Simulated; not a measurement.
# LiRh2O6Cl, a composed functional: a self-consistent calculation at fixed positions

Program: an electronic-structure code (development build), plane waves with its own PAW datasets. The cell is a known structure type with other elements put in, at an estimated volume. It was generated, and needn't be a real material.

## Input

Lengths are in Å, energies in eV and positions fractional. Keys for the starting density, mixing and convergence are left out.

```yaml
crystal:
  lattice:
    - [5.087399, 0.0, 0.0]
    - [-2.543699, 4.40582, 0.0]
    - [0.0, 0.0, 7.138965]
  atoms:
    - { symbol: Li, position: [0.0, 0.0, 0.0] }
    - { symbol: Rh, position: [0.3333, 0.6667, 0.0] }
    - { symbol: Rh, position: [0.6667, 0.3333, 0.0] }
    - { symbol: O, position: [0.0, 0.63615, 0.1334] }
    - { symbol: O, position: [0.36385, 0.36385, 0.1334] }
    - { symbol: O, position: [0.63615, 0.0, 0.1334] }
    - { symbol: O, position: [0.36385, 0.0, 0.8666] }
    - { symbol: O, position: [0.63615, 0.63615, 0.8666] }
    - { symbol: O, position: [0.0, 0.36385, 0.8666] }
    - { symbol: Cl, position: [0.0, 0.0, 0.5] }
kpoints:
  mp_grid: { grid: [2, 2, 2], shift: [0, 0, 0] }
magnetization:
  spin_polarized: false
scf:
  occupations: { method: gaussian, width: 0.0899 }
hamiltonian:
  pseudopotentials: { kind: paw }
  xc:
    exchange: pbe
    correlation: pbe
    exx: { coeff: 0.143, omega: 0.109 }
basis:
  ecutwfc: 420
```

## Result

The hybrid ran on the mesh above. Its free energy and density were then corrected to a 4×4×3 mesh, by adding the change that a PBE run showed between the two meshes.

- Free energy: -17483.5589 eV per cell, -1748.3559 eV per atom (its zero depends on the PAW datasets)
- Valence electrons: 80
- k-points at the start of the run: 6
- Spin: not polarised

Electrons near each atom are the smooth valence density's integral over a sphere (radii in Å: Li 1.40, Rh 1.40, O 0.95, Cl 1.28). The spheres may overlap, only waves up to 11 Å⁻¹ are summed, and the values aren't ionic charges.

| Atom | Electrons |
|---|---|
| Li 1 | 3.43 |
| Rh 2 | 17.71 |
| Rh 3 | 17.71 |
| O 4 | 5.69 |
| O 5 | 5.70 |
| O 6 | 5.69 |
| O 7 | 5.69 |
| O 8 | 5.70 |
| O 9 | 5.69 |
| Cl 10 | 5.88 |

Long-wave Fourier components of the smooth valence density, as its integral over the cell times exp(-iG·r), in electrons:

| h k l | d, Å | Re | Im |
|---|---|---|---|
| 0 0 1 | 7.139 | 49.6 | 0.00 |
| 0 1 0 | 4.406 | -9.14 | 0.00 |
| 1 0 0 | 4.406 | -9.14 | 0.00 |
| 1 -1 0 | 4.406 | -9.13 | 0.00 |
| 0 1 1 | 3.749 | -16.5 | 0.00 |
| 0 1 -1 | 3.749 | -16.5 | 0.00 |
| 1 0 1 | 3.749 | -16.5 | 0.00 |
| 1 0 -1 | 3.749 | -16.5 | 0.00 |
| 1 -1 1 | 3.749 | -16.5 | 0.00 |
| 1 -1 -1 | 3.749 | -16.5 | 0.00 |
| 0 0 2 | 3.570 | 26.8 | 0.00 |
| 0 1 2 | 2.773 | -4.66 | 0.00 |
| 0 1 -2 | 2.773 | -4.64 | 0.00 |
| 1 0 2 | 2.773 | -4.66 | 0.00 |

This state isn't known to be the ground state.
